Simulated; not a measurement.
# CrF6Mg, r2SCAN +U: a self-consistent calculation at fixed positions

Program: an electronic-structure code (development build), plane waves with its own PAW datasets. The cell is strained, with displaced atoms. It was generated, and needn't be a real material.

## Input

Lengths are in Å, energies in eV and positions fractional. Keys for the starting density, mixing and convergence are left out.

```yaml
crystal:
  lattice:
    - [5.135763, -0.070496, 0.002555]
    - [-2.628933, 4.408683, -0.001604]
    - [0.0429, -2.915944, 4.372253]
  atoms:
    - { symbol: Cr, position: [0.988642, 0.002598, 0.992339], spin: -1.0 }
    - { symbol: F, position: [0.224502, 0.878372, 0.749829] }
    - { symbol: F, position: [0.858324, 0.095855, 0.766572] }
    - { symbol: F, position: [0.652055, 0.519002, 0.762793] }
    - { symbol: F, position: [0.744196, 0.103491, 0.260814] }
    - { symbol: F, position: [0.125925, 0.916971, 0.258282] }
    - { symbol: F, position: [0.356706, 0.493001, 0.236322] }
    - { symbol: Mg, position: [0.505058, 0.020392, 0.505577] }
kpoints:
  mp_grid: { grid: [4, 5, 4], shift: [0.5, 0.5, 0.0] }
magnetization:
  spin_polarized: true
scf:
  occupations: { method: fermi_dirac }
  lower_state_search: "off"
hamiltonian:
  pseudopotentials: { kind: paw }
  xc: r2scan
  hubbard:
    projectors: all-electron-ortho-atomic
    sites: [{ species: Cr, l: d, u_eff: 6.43 }]
basis:
  ecutwfc: 500
```

## Result

- Free energy: -10170.5639 eV per cell, -1271.3205 eV per atom (its zero depends on the PAW datasets)
- Valence electrons: 66
- Spin: collinear
- Total spin moment of the cell: about -2.0 μB

Electrons near each atom are the smooth valence density's integral over a sphere (radii in Å: Cr 1.40, F 0.96, Mg 1.40). The spheres may overlap, only waves up to 11 Å⁻¹ are summed, and the values aren't ionic charges. The spin moments are the program's own, from other spheres that don't overlap.

| Atom | Electrons | Spin moment, μB |
|---|---|---|
| Cr 1 | 14.77 | -1.68 |
| F 2 | 6.78 | -0.01 |
| F 3 | 6.80 | 0.03 |
| F 4 | 6.80 | 0.04 |
| F 5 | 6.80 | 0.00 |
| F 6 | 6.75 | 0.04 |
| F 7 | 6.75 | 0.04 |
| Mg 8 | 10.09 | 0.00 |

Eigenvalues of the Hubbard occupation matrices (spin up; spin down):

- Cr 1 3d: 0.09 0.10 0.14 0.25 0.27; 0.25 0.30 0.39 0.97 0.97

Long-wave Fourier components of the smooth valence density, as its integral over the cell times exp(-iG·r), in electrons:

| h k l | d, Å | Re | Im |
|---|---|---|---|
| 0 0 1 | 4.372 | 3.70 | 0.69 |
| 1 -1 0 | 4.240 | 5.52 | 0.09 |
| 1 0 0 | 4.151 | 4.23 | 1.66 |
| 0 1 -1 | 4.148 | 4.10 | 0.57 |
| 1 -1 1 | 3.702 | 25.3 | 1.90 |
| 1 0 -1 | 3.638 | 23.4 | -0.45 |
| 0 1 0 | 3.638 | 24.7 | -0.56 |
| 1 -1 -1 | 2.645 | 9.80 | 2.21 |
| 1 0 1 | 2.625 | 8.96 | 1.62 |
| 0 1 -2 | 2.623 | 7.98 | -3.83 |
| 2 -1 0 | 2.567 | 2.15 | -0.38 |
| 1 -2 1 | 2.566 | 0.22 | 1.52 |
| 1 1 -1 | 2.505 | 2.34 | -1.34 |
| 1 -1 2 | 2.265 | -0.88 | 1.12 |

This state isn't known to be the ground state.
